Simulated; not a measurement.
# Zr4Cu2, HSE06: a self-consistent calculation at fixed positions

Program: an electronic-structure code (development build), plane waves with its own PAW datasets. The cell is strained, with displaced atoms. It was generated, and needn't be a real material.

## Input

Lengths are in Å, energies in eV and positions fractional. Keys for the starting density, mixing and convergence are left out.

```yaml
crystal:
  lattice:
    - [-0.053633, -0.020617, 3.600215]
    - [5.379232, -3.972469, 1.737891]
    - [3.548288, 4.073472, -1.87805]
  atoms:
    - { symbol: Zr, position: [0.261653, 0.817398, 0.318218] }
    - { symbol: Zr, position: [0.692126, 0.159178, 0.666385] }
    - { symbol: Zr, position: [0.117682, 0.581595, 0.790312] }
    - { symbol: Zr, position: [0.920488, 0.400092, 0.244229] }
    - { symbol: Cu, position: [0.513448, 0.841015, 0.916336] }
    - { symbol: Cu, position: [0.480967, 0.146365, 0.077304] }
kpoints:
  mp_grid: { grid: [4, 2, 2], shift: [0, 0, 0] }
magnetization:
  spin_polarized: false
scf:
  occupations: { method: fermi_dirac }
hamiltonian:
  pseudopotentials: { kind: paw }
  xc: hse06
basis:
  ecutwfc: 420
```

## Result

The hybrid ran on the mesh above. Its free energy and density were then corrected to a 6×3×4 mesh, by adding the change that a PBE run showed between the two meshes.

- Free energy: -29991.6707 eV per cell, -4998.6118 eV per atom (its zero depends on the PAW datasets)
- Valence electrons: 86
- k-points at the start of the run: 12
- Spin: not polarised

Electrons near each atom are the smooth valence density's integral over a sphere (radii in Å: Zr 1.40, Cu 1.40). The spheres may overlap, only waves up to 11 Å⁻¹ are summed, and the values aren't ionic charges.

| Atom | Electrons |
|---|---|
| Zr 1 | 9.75 |
| Zr 2 | 9.78 |
| Zr 3 | 9.89 |
| Zr 4 | 9.90 |
| Cu 5 | 18.81 |
| Cu 6 | 18.75 |

Long-wave Fourier components of the smooth valence density, as its integral over the cell times exp(-iG·r), in electrons:

| h k l | d, Å | Re | Im |
|---|---|---|---|
| 0 1 0 | 6.680 | 13.1 | 0.54 |
| 0 0 1 | 5.357 | 24.5 | -0.10 |
| 0 1 1 | 4.355 | 1.90 | 1.92 |
| 0 1 -1 | 4.023 | 20.0 | 1.23 |
| 1 0 -1 | 3.365 | -18.6 | 1.38 |
| 0 2 0 | 3.340 | -12.0 | -1.26 |
| 1 1 -1 | 3.299 | -14.3 | -0.03 |
| 1 1 0 | 3.289 | -15.1 | 1.29 |
| 1 0 0 | 3.272 | -22.6 | -2.19 |
| 0 2 1 | 2.943 | 0.20 | 0.07 |
| 1 -1 -1 | 2.778 | 6.05 | 0.23 |
| 0 2 -1 | 2.736 | -9.11 | -2.17 |
| 1 2 0 | 2.708 | 13.9 | 3.39 |
| 1 -1 0 | 2.680 | -32.9 | 1.36 |

This state isn't known to be the ground state.
